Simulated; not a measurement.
# LiGe3Pd, PBE: a self-consistent calculation at fixed positions

Program: an electronic-structure code (development build), plane waves with its own PAW datasets. The cell is a known structure type with other elements put in, at an estimated volume. It was generated, and needn't be a real material.

## Input

Lengths are in Å, energies in eV and positions fractional. Keys for the starting density, mixing and convergence are left out.

```yaml
crystal:
  lattice:
    - [0.0, 4.227917, 0.0]
    - [4.227917, 0.0, 0.0]
    - [2.113959, 2.113959, -5.374689]
  atoms:
    - { symbol: Li, position: [0.626, 0.626, 0.748] }
    - { symbol: Ge, position: [0.752, 0.252, 0.496] }
    - { symbol: Ge, position: [0.252, 0.752, 0.496] }
    - { symbol: Pd, position: [0.0, 0.0, 0.0] }
    - { symbol: Ge, position: [0.391, 0.391, 0.218] }
kpoints:
  mp_grid: { grid: [5, 5, 4], shift: [0.0, 0.0, 0.0] }
magnetization:
  spin_polarized: false
scf:
  occupations: { method: fermi_dirac, width: 0.049 }
  lower_state_search: "off"
hamiltonian:
  pseudopotentials: { kind: paw }
  xc: pbe
basis:
  ecutwfc: 420
```

## Result

- Free energy: -20061.0575 eV per cell, -4012.2115 eV per atom (its zero depends on the PAW datasets)
- Energy extrapolated to zero smearing: -20061.0468 eV per cell
- Valence electrons: 63
- k-points at the start of the run: 33
- Spin: not polarised

Electrons near each atom are the smooth valence density's integral over a sphere (radii in Å: Li 1.40, Ge 1.40, Pd 1.40). The spheres may overlap, only waves up to 11 Å⁻¹ are summed, and the values aren't ionic charges.

| Atom | Electrons |
|---|---|
| Li 1 | 3.05 |
| Ge 2 | 12.81 |
| Ge 3 | 12.81 |
| Pd 4 | 16.91 |
| Ge 5 | 12.96 |

Long-wave Fourier components of the smooth valence density, as its integral over the cell times exp(-iG·r), in electrons:

| h k l | d, Å | Re | Im |
|---|---|---|---|
| 0 0 1 | 5.375 | -6.29 | -10.1 |
| 0 1 0 | 3.934 | 3.81 | -5.43 |
| 0 1 1 | 3.934 | 3.81 | 5.43 |
| 1 0 0 | 3.934 | 3.81 | -5.43 |
| 1 0 1 | 3.934 | 3.81 | 5.43 |
| 1 -1 0 | 2.990 | 3.89 | 0.00 |
| 1 1 1 | 2.990 | 3.90 | 0.00 |
| 0 1 -1 | 2.733 | 16.3 | -6.85 |
| 1 0 -1 | 2.733 | 16.3 | -6.85 |
| 0 1 2 | 2.733 | 16.3 | 6.85 |
| 1 0 2 | 2.733 | 16.3 | 6.85 |
| 0 0 2 | 2.687 | 18.6 | -2.69 |
| 1 1 0 | 2.613 | 29.7 | 6.54 |
| 1 1 2 | 2.613 | 29.7 | -6.54 |

This state isn't known to be the ground state.
